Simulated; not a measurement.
# Cs2ZrVCl6, r2SCAN: a self-consistent calculation at fixed positions

Program: an electronic-structure code (development build), plane waves with its own PAW datasets. The cell is a known structure type with other elements put in, at an estimated volume. It was generated, and needn't be a real material.

## Input

Lengths are in Å, energies in eV and positions fractional. Keys for the starting density, mixing and convergence are left out.

```yaml
crystal:
  lattice:
    - [0.0, 5.14219991, 5.14219991]
    - [5.14219991, 0.0, 5.14219991]
    - [5.14219991, 5.14219991, 0.0]
  atoms:
    - { symbol: Cs, position: [0.25, 0.25, 0.25] }
    - { symbol: Cs, position: [0.75, 0.75, 0.75] }
    - { symbol: Zr, position: [0.5, 0.5, 0.5] }
    - { symbol: V, position: [0.0, 0.0, 0.0] }
    - { symbol: Cl, position: [0.23135, 0.76865, 0.76865] }
    - { symbol: Cl, position: [0.76865, 0.23135, 0.76865] }
    - { symbol: Cl, position: [0.76865, 0.23135, 0.23135] }
    - { symbol: Cl, position: [0.23135, 0.76865, 0.23135] }
    - { symbol: Cl, position: [0.76865, 0.76865, 0.23135] }
    - { symbol: Cl, position: [0.23135, 0.23135, 0.76865] }
kpoints:
  mp_grid: { grid: [3, 3, 3], shift: [0.0, 0.0, 0.0] }
magnetization:
  spin_polarized: false
scf:
  occupations: { method: fermi_dirac }
  lower_state_search: "off"
hamiltonian:
  pseudopotentials: { kind: paw }
  xc: r2scan
basis:
  ecutwfc: 500
```

## Result

- Free energy: -25001.5033 eV per cell, -2500.1503 eV per atom (its zero depends on the PAW datasets)
- Energy extrapolated to zero smearing: -25001.3672 eV per cell
- Valence electrons: 85
- k-points at the start of the run: 4
- Spin: not polarised

Electrons near each atom are the smooth valence density's integral over a sphere (radii in Å: Cs 1.40, Zr 1.40, V 1.40, Cl 1.28). The spheres may overlap, only waves up to 11 Å⁻¹ are summed, and the values aren't ionic charges.

| Atom | Electrons |
|---|---|
| Cs 1 | 6.68 |
| Cs 2 | 6.68 |
| Zr 3 | 9.78 |
| V 4 | 12.27 |
| Cl 5 | 6.29 |
| Cl 6 | 6.29 |
| Cl 7 | 6.29 |
| Cl 8 | 6.29 |
| Cl 9 | 6.29 |
| Cl 10 | 6.29 |

Long-wave Fourier components of the smooth valence density, as its integral over the cell times exp(-iG·r), in electrons:

| h k l | d, Å | Re | Im |
|---|---|---|---|
| 0 1 0 | 5.938 | 5.91 | 0.00 |
| 1 0 0 | 5.938 | 5.91 | 0.00 |
| 0 0 1 | 5.938 | 5.91 | 0.00 |
| 1 1 1 | 5.938 | 5.91 | 0.00 |
| 0 1 1 | 5.142 | 19.4 | 0.00 |
| 1 0 1 | 5.142 | 19.4 | 0.00 |
| 1 1 0 | 5.142 | 19.4 | 0.00 |
| 1 -1 0 | 3.636 | 16.3 | 0.00 |
| 0 1 -1 | 3.636 | 16.3 | 0.00 |
| 1 0 -1 | 3.636 | 16.3 | 0.00 |
| 1 1 2 | 3.636 | 16.3 | 0.00 |
| 1 2 1 | 3.636 | 16.3 | 0.00 |
| 2 1 1 | 3.636 | 16.3 | 0.00 |
| 0 2 1 | 3.101 | 1.62 | 0.00 |

This state isn't known to be the ground state.
